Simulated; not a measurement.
# Pb2Ni3S2, PBE: a self-consistent calculation at fixed positions

Program: an electronic-structure code (development build), plane waves with its own PAW datasets. The cell is strained, with displaced atoms. It was generated, and needn't be a real material.

## Input

Lengths are in Å, energies in eV and positions fractional. Keys for the starting density, mixing and convergence are left out.

```yaml
crystal:
  lattice:
    - [2.850006, -1.603508, -4.645174]
    - [0.021073, 3.351459, -4.683334]
    - [2.836839, 1.62024, 4.631196]
  atoms:
    - { symbol: Pb, position: [0.008507, 0.000974, 0.007856] }
    - { symbol: Pb, position: [0.500474, 0.503853, 0.496899] }
    - { symbol: Ni, position: [0.489791, 0.008639, 0.5011] }
    - { symbol: Ni, position: [0.018875, 0.507267, 0.516754] }
    - { symbol: Ni, position: [0.98987, 0.001372, 0.492922] }
    - { symbol: S, position: [0.282636, 0.292487, 0.845175] }
    - { symbol: S, position: [0.681051, 0.73767, 0.133805] }
kpoints:
  mp_grid: { grid: [4, 4, 4], shift: [0.5, 0.0, 0.5] }
magnetization:
  spin_polarized: false
scf:
  occupations: { method: fermi_dirac }
  lower_state_search: "off"
hamiltonian:
  pseudopotentials: { kind: paw }
  xc: pbe
basis:
  ecutwfc: 420
```

## Result

- Free energy: -43137.7726 eV per cell, -6162.5389 eV per atom (its zero depends on the PAW datasets)
- Energy extrapolated to zero smearing: -43137.7090 eV per cell
- Valence electrons: 94
- k-points at the start of the run: 32
- Spin: not polarised

Electrons near each atom are the smooth valence density's integral over a sphere (radii in Å: Pb 1.40, Ni 1.38, S 1.32). The spheres may overlap, only waves up to 11 Å⁻¹ are summed, and the values aren't ionic charges.

| Atom | Electrons |
|---|---|
| Pb 1 | 11.92 |
| Pb 2 | 11.94 |
| Ni 3 | 17.66 |
| Ni 4 | 17.58 |
| Ni 5 | 17.51 |
| S 6 | 5.38 |
| S 7 | 5.29 |

Long-wave Fourier components of the smooth valence density, as its integral over the cell times exp(-iG·r), in electrons:

| h k l | d, Å | Re | Im |
|---|---|---|---|
| 0 1 0 | 4.703 | 14.4 | 0.06 |
| 1 1 -1 | 4.653 | 14.4 | -0.39 |
| 0 0 1 | 4.643 | -42.2 | 0.71 |
| 1 0 0 | 4.635 | 13.1 | -2.71 |
| 1 1 0 | 4.061 | -2.67 | 2.23 |
| 0 1 -1 | 4.032 | -2.76 | 3.52 |
| 1 0 -1 | 4.010 | -3.33 | 0.41 |
| 1 2 -1 | 2.879 | 5.68 | -0.43 |
| 0 1 1 | 2.867 | 3.93 | -2.20 |
| 1 -1 0 | 2.853 | 5.44 | 1.15 |
| 1 0 1 | 2.843 | 3.72 | 2.20 |
| 2 1 -1 | 2.840 | 5.22 | -4.90 |
| 1 1 -2 | 2.834 | 3.85 | -1.95 |
| 1 2 0 | 2.461 | 14.0 | -1.67 |

This state isn't known to be the ground state.
